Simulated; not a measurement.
# Cs, a composed functional: a self-consistent calculation at fixed positions

Program: an electronic-structure code (development build), plane waves with its own PAW datasets. The cell is a known structure type with other elements put in, at an estimated volume. It was generated, and needn't be a real material.

## Input

Lengths are in Å, energies in eV and positions fractional. Keys for the starting density, mixing and convergence are left out.

```yaml
crystal:
  lattice:
    - [0.0, 2.912682, 2.912682]
    - [2.912682, 0.0, 2.912682]
    - [2.912682, 2.912682, 0.0]
  atoms:
    - { symbol: Cs, position: [0.0, 0.0, 0.0] }
kpoints:
  mp_grid: { grid: [5, 5, 5], shift: [0.0, 0.0, 0.0] }
magnetization:
  spin_polarized: false
scf:
  occupations: { method: fermi_dirac }
  lower_state_search: "off"
hamiltonian:
  pseudopotentials: { kind: paw }
  xc: { exchange: slater, correlation: lyp }
basis:
  ecutwfc: 420
```

## Result

- Free energy: -5436.7586 eV per cell, -5436.7586 eV per atom (its zero depends on the PAW datasets)
- Energy extrapolated to zero smearing: -5436.7299 eV per cell
- Valence electrons: 9
- k-points at the start of the run: 10
- Spin: not polarised

Electrons near each atom are the smooth valence density's integral over a sphere (radii in Å: Cs 1.40). The spheres may overlap, only waves up to 11 Å⁻¹ are summed, and the values aren't ionic charges.

| Atom | Electrons |
|---|---|
| Cs 1 | 6.67 |

Long-wave Fourier components of the smooth valence density, as its integral over the cell times exp(-iG·r), in electrons:

| h k l | d, Å | Re | Im |
|---|---|---|---|
| 0 0 1 | 3.363 | 3.58 | 0.00 |
| 0 1 0 | 3.363 | 3.58 | 0.00 |
| 1 0 0 | 3.363 | 3.58 | 0.00 |
| 1 1 1 | 3.363 | 3.58 | 0.00 |
| 0 1 1 | 2.913 | 2.79 | 0.00 |
| 1 0 1 | 2.913 | 2.79 | 0.00 |
| 1 1 0 | 2.913 | 2.79 | 0.00 |
| 0 1 -1 | 2.060 | 0.77 | 0.00 |
| 1 0 -1 | 2.060 | 0.77 | 0.00 |
| 1 1 2 | 2.060 | 0.77 | 0.00 |
| 1 2 1 | 2.060 | 0.77 | 0.00 |
| 1 -1 0 | 2.060 | 0.77 | 0.00 |
| 2 1 1 | 2.060 | 0.77 | 0.00 |
| 0 1 2 | 1.756 | 0.09 | 0.00 |

This state isn't known to be the ground state.
